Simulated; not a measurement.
# LiBO4SiOs6Pd2, r2SCAN: a self-consistent calculation at fixed positions

Program: an electronic-structure code (development build), plane waves with its own PAW datasets. The cell is a stack of two films. It was generated, and needn't be a real material.

## Input

Lengths are in Å, energies in eV and positions fractional. Keys for the starting density, mixing and convergence are left out.

```yaml
crystal:
  lattice:
    - [4.671404, -0.065246, -0.037205]
    - [-0.065246, 4.752735, -0.046939]
    - [-0.076843, -0.096948, 9.592112]
  atoms:
    - { symbol: Li, position: [0.742694, 0.232182, 0.036179] }
    - { symbol: B, position: [0.234251, 0.207485, 0.218973] }
    - { symbol: O, position: [0.917689, 0.487186, 0.29289] }
    - { symbol: O, position: [0.977578, 0.854542, 0.124367] }
    - { symbol: O, position: [0.570914, 0.953479, 0.268683] }
    - { symbol: O, position: [0.532036, 0.569344, 0.12047] }
    - { symbol: Si, position: [0.263758, 0.709709, 0.047799] }
    - { symbol: Os, position: [0.727103, 0.670949, 0.455756] }
    - { symbol: Os, position: [0.956356, 0.401474, 0.739031] }
    - { symbol: Os, position: [0.224147, 0.664429, 0.462495] }
    - { symbol: Os, position: [0.975534, 0.931683, 0.719283] }
    - { symbol: Os, position: [0.462396, 0.181038, 0.597599] }
    - { symbol: Os, position: [0.45485, 0.16944, 0.868222] }
    - { symbol: Pd, position: [0.485874, 0.688244, 0.743255] }
    - { symbol: Pd, position: [0.959316, 0.1794, 0.443432] }
kpoints:
  mp_grid: { grid: [4, 4, 2], shift: [0.5, 0.0, 0.0] }
magnetization:
  spin_polarized: false
scf:
  occupations: { method: fermi_dirac }
  lower_state_search: "off"
hamiltonian:
  pseudopotentials: { kind: paw }
  xc: r2scan
basis:
  ecutwfc: 500
```

## Result

- Free energy: -85611.2283 eV per cell, -5707.4152 eV per atom (its zero depends on the PAW datasets)
- Energy extrapolated to zero smearing: -85611.0075 eV per cell
- Valence electrons: 166
- k-points at the start of the run: 16
- Spin: not polarised

Electrons near each atom are the smooth valence density's integral over a sphere (radii in Å: Li 1.40, B 1.15, O 0.95, Si 1.40, Os 1.40, Pd 1.40). The spheres may overlap, only waves up to 11 Å⁻¹ are summed, and the values aren't ionic charges.

| Atom | Electrons |
|---|---|
| Li 1 | 3.29 |
| B 2 | 1.98 |
| O 3 | 5.57 |
| O 4 | 5.62 |
| O 5 | 5.39 |
| O 6 | 5.70 |
| Si 7 | 4.82 |
| Os 8 | 15.20 |
| Os 9 | 15.07 |
| Os 10 | 15.06 |
| Os 11 | 15.14 |
| Os 12 | 14.75 |
| Os 13 | 14.75 |
| Pd 14 | 17.66 |
| Pd 15 | 17.59 |

Long-wave Fourier components of the smooth valence density, as its integral over the cell times exp(-iG·r), in electrons:

| h k l | d, Å | Re | Im |
|---|---|---|---|
| 0 0 1 | 9.590 | -39.1 | 29.2 |
| 0 0 2 | 4.795 | -10.0 | 5.15 |
| 0 1 0 | 4.751 | -0.47 | 3.30 |
| 1 0 0 | 4.670 | -0.33 | 6.27 |
| 0 1 -1 | 4.292 | -3.55 | -7.20 |
| 1 0 -1 | 4.226 | -20.9 | 7.68 |
| 0 1 1 | 4.223 | 10.9 | 0.93 |
| 1 0 1 | 4.171 | -8.53 | -14.2 |
| 0 1 -2 | 3.409 | -6.10 | -3.39 |
| 1 -1 0 | 3.378 | 0.84 | 4.91 |
| 1 0 -2 | 3.373 | 2.65 | -7.97 |
| 0 1 2 | 3.341 | 5.71 | -7.92 |
| 1 0 2 | 3.318 | -0.66 | 1.07 |
| 1 1 0 | 3.285 | 1.98 | -8.23 |

This state isn't known to be the ground state.
